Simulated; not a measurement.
# Li3BrO, r2SCAN: a self-consistent calculation at fixed positions

Program: an electronic-structure code (development build), plane waves with its own PAW datasets. The cell matches entry 7223666 of the Crystallography Open Database, at 1.030 times its volume per atom.

## Input

Lengths are in Å, energies in eV and positions fractional. Keys for the starting density, mixing and convergence are left out.

```yaml
crystal:
  lattice:
    - [4.0966, 0.0, 0.0]
    - [0.0, 4.0966, 0.0]
    - [0.0, 0.0, 4.0966]
  atoms:
    - { symbol: Li, position: [0.5, 0.0, 0.0] }
    - { symbol: Li, position: [0.0, 0.5, 0.0] }
    - { symbol: Li, position: [0.0, 0.0, 0.5] }
    - { symbol: Br, position: [0.5, 0.5, 0.5] }
    - { symbol: O, position: [0.0, 0.0, 0.0] }
kpoints:
  mp_grid: { grid: [5, 5, 5], shift: [0.5, 0.5, 0.5] }
magnetization:
  spin_polarized: false
scf:
  occupations: { method: fermi_dirac, width: 0.124 }
  lower_state_search: "off"
hamiltonian:
  pseudopotentials: { kind: paw }
  xc: r2scan
basis:
  ecutwfc: 500
```

## Result

- Free energy: -3983.3651 eV per cell, -796.6730 eV per atom (its zero depends on the PAW datasets)
- Energy extrapolated to zero smearing: -3983.3651 eV per cell
- Valence electrons: 22
- k-points at the start of the run: 10
- Spin: not polarised

Electrons near each atom are the smooth valence density's integral over a sphere (radii in Å: Li 1.40, Br 1.40, O 0.95). The spheres may overlap, only waves up to 11 Å⁻¹ are summed, and the values aren't ionic charges.

| Atom | Electrons |
|---|---|
| Li 1 | 2.92 |
| Li 2 | 2.92 |
| Li 3 | 2.92 |
| Br 4 | 6.16 |
| O 5 | 5.66 |

Long-wave Fourier components of the smooth valence density, as its integral over the cell times exp(-iG·r), in electrons:

| h k l | d, Å | Re | Im |
|---|---|---|---|
| 0 0 1 | 4.097 | 3.20 | 0.00 |
| 0 1 0 | 4.097 | 3.20 | 0.00 |
| 1 0 0 | 4.097 | 3.20 | 0.00 |
| 0 1 1 | 2.897 | 5.46 | 0.00 |
| 0 1 -1 | 2.897 | 5.46 | 0.00 |
| 1 0 1 | 2.897 | 5.46 | 0.00 |
| 1 0 -1 | 2.897 | 5.46 | 0.00 |
| 1 1 0 | 2.897 | 5.46 | 0.00 |
| 1 -1 0 | 2.897 | 5.46 | 0.00 |
| 1 1 1 | 2.365 | -2.78 | 0.00 |
| 1 1 -1 | 2.365 | -2.78 | 0.00 |
| 1 -1 1 | 2.365 | -2.78 | 0.00 |
| 1 -1 -1 | 2.365 | -2.78 | 0.00 |
| 0 0 2 | 2.048 | 8.48 | 0.00 |

This state isn't known to be the ground state.
